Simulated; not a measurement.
# Cu2Se2, r2SCAN: a self-consistent calculation at fixed positions

Program: an electronic-structure code (development build), plane waves with its own PAW datasets. The cell is a known structure type with other elements put in, at an estimated volume. It was generated, and needn't be a real material.

## Input

Lengths are in Å, energies in eV and positions fractional. Keys for the starting density, mixing and convergence are left out.

```yaml
crystal:
  lattice:
    - [5.23435487, 2.61717743, 2.61717743]
    - [2.61717743, 5.23435487, 2.61717743]
    - [2.61717743, 2.61717743, 5.23435487]
  atoms:
    - { symbol: Cu, position: [0.0, 0.0, 0.0], spin: 1.0 }
    - { symbol: Cu, position: [0.5, 0.5, 0.5], spin: -1.0 }
    - { symbol: Se, position: [0.25, 0.25, 0.25] }
    - { symbol: Se, position: [0.75, 0.75, 0.75] }
kpoints:
  mp_grid: { grid: [6, 6, 6], shift: [0.0, 0.0, 0.0] }
magnetization:
  spin_polarized: true
scf:
  occupations: { method: gaussian, width: 0.0718 }
hamiltonian:
  pseudopotentials: { kind: paw }
  xc: r2scan
basis:
  ecutwfc: 500
```

## Result

- Free energy: -24219.0687 eV per cell, -6054.7672 eV per atom (its zero depends on the PAW datasets)
- Energy extrapolated to zero smearing: -24219.0632 eV per cell
- Valence electrons: 70
- k-points at the start of the run: 32
- Spin: collinear, with every site's spin moment under 0.01 μB

Electrons near each atom are the smooth valence density's integral over a sphere (radii in Å: Cu 1.40, Se 1.40). The spheres may overlap, only waves up to 11 Å⁻¹ are summed, and the values aren't ionic charges.

| Atom | Electrons |
|---|---|
| Cu 1 | 18.33 |
| Cu 2 | 18.33 |
| Se 3 | 14.95 |
| Se 4 | 14.95 |

Long-wave Fourier components of the smooth valence density, as the integral over the cell of the density times exp(-iG·r), in electrons:

| h k l | d, Å | Re | Im |
|---|---|---|---|
| 0 1 1 | 3.022 | 7.33 | 0.00 |
| 1 0 1 | 3.022 | 7.33 | 0.00 |
| 1 1 0 | 3.022 | 7.33 | 0.00 |
| 2 2 2 | 3.022 | 7.32 | 0.00 |
| 1 1 2 | 2.617 | 46.9 | 0.00 |
| 1 2 1 | 2.617 | 46.9 | 0.00 |
| 2 1 1 | 2.617 | 46.9 | 0.00 |
| 0 1 -1 | 1.851 | 35.8 | 0.00 |
| 1 0 -1 | 1.851 | 35.8 | 0.00 |
| 1 -1 0 | 1.851 | 35.8 | 0.00 |
| 2 3 3 | 1.851 | 35.8 | 0.00 |
| 3 2 3 | 1.851 | 35.8 | 0.00 |
| 3 3 2 | 1.851 | 35.8 | 0.00 |
| 0 0 2 | 1.578 | 6.44 | 0.00 |

This state isn't known to be the ground state.
